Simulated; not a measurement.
# Cd2Br4O10, r2SCAN: a self-consistent calculation at fixed positions

Program: an electronic-structure code (development build), plane waves with its own PAW datasets. The cell is a known structure type with other elements put in, at an estimated volume. It was generated, and needn't be a real material.

## Input

Lengths are in Å, energies in eV and positions fractional. Keys for the starting density, mixing and convergence are left out.

```yaml
crystal:
  lattice:
    - [4.172422, 5.885798, 0.0]
    - [4.172422, -5.885798, 0.0]
    - [3.071504, 0.0, -5.455494]
  atoms:
    - { symbol: Cd, position: [0.58867, 0.41133, 0.75] }
    - { symbol: Cd, position: [0.41133, 0.58867, 0.25] }
    - { symbol: Br, position: [0.28494, 0.00388, 0.38141] }
    - { symbol: Br, position: [0.99612, 0.71506, 0.11859] }
    - { symbol: Br, position: [0.71506, 0.99612, 0.61859] }
    - { symbol: Br, position: [0.00388, 0.28494, 0.88141] }
    - { symbol: O, position: [0.4752, 0.9204, 0.2771] }
    - { symbol: O, position: [0.0796, 0.5248, 0.2229] }
    - { symbol: O, position: [0.5248, 0.0796, 0.7229] }
    - { symbol: O, position: [0.9204, 0.4752, 0.7771] }
    - { symbol: O, position: [0.4043, 0.2749, 0.1825] }
    - { symbol: O, position: [0.7251, 0.5957, 0.3175] }
    - { symbol: O, position: [0.5957, 0.7251, 0.8175] }
    - { symbol: O, position: [0.2749, 0.4043, 0.6825] }
    - { symbol: O, position: [0.0865, 0.9135, 0.25] }
    - { symbol: O, position: [0.9135, 0.0865, 0.75] }
kpoints:
  mp_grid: { grid: [3, 3, 4], shift: [0.0, 0.0, 0.0] }
magnetization:
  spin_polarized: false
scf:
  occupations: { method: fermi_dirac }
  lower_state_search: "off"
hamiltonian:
  pseudopotentials: { kind: paw }
  xc: r2scan
basis:
  ecutwfc: 500
```

## Result

- Free energy: -33364.5325 eV per cell, -2085.2833 eV per atom (its zero depends on the PAW datasets)
- Energy extrapolated to zero smearing: -33364.4997 eV per cell
- Valence electrons: 128
- k-points at the start of the run: 14
- Spin: not polarised

Electrons near each atom are the smooth valence density's integral over a sphere (radii in Å: Cd 1.40, Br 1.40, O 0.95). The spheres may overlap, only waves up to 11 Å⁻¹ are summed, and the values aren't ionic charges.

| Atom | Electrons |
|---|---|
| Cd 1 | 18.47 |
| Cd 2 | 18.47 |
| Br 3 | 7.26 |
| Br 4 | 7.26 |
| Br 5 | 7.26 |
| Br 6 | 7.26 |
| O 7 | 5.67 |
| O 8 | 5.67 |
| O 9 | 5.67 |
| O 10 | 5.67 |
| O 11 | 5.69 |
| O 12 | 5.69 |
| O 13 | 5.69 |
| O 14 | 5.69 |
| O 15 | 5.67 |
| O 16 | 5.67 |

Long-wave Fourier components of the smooth valence density, as its integral over the cell times exp(-iG·r), in electrons:

| h k l | d, Å | Re | Im |
|---|---|---|---|
| 0 1 0 | 6.186 | -24.5 | 0.00 |
| 1 0 0 | 6.186 | -24.5 | 0.00 |
| 1 -1 0 | 5.886 | 11.0 | 0.00 |
| 0 1 1 | 5.346 | 23.4 | 0.00 |
| 1 0 1 | 5.346 | -23.4 | 0.00 |
| 1 -1 1 | 4.001 | 2.08 | 0.00 |
| 1 -1 -1 | 4.001 | -2.08 | 0.00 |
| 1 1 0 | 3.636 | 12.3 | 0.00 |
| 1 -2 0 | 3.453 | -4.92 | 0.00 |
| 2 -1 0 | 3.453 | -4.92 | 0.00 |
| 0 1 -1 | 3.441 | -32.8 | 0.00 |
| 1 0 -1 | 3.441 | 32.8 | 0.00 |
| 0 2 1 | 3.359 | -32.7 | 0.00 |
| 2 0 1 | 3.359 | 32.7 | 0.00 |

This state isn't known to be the ground state.
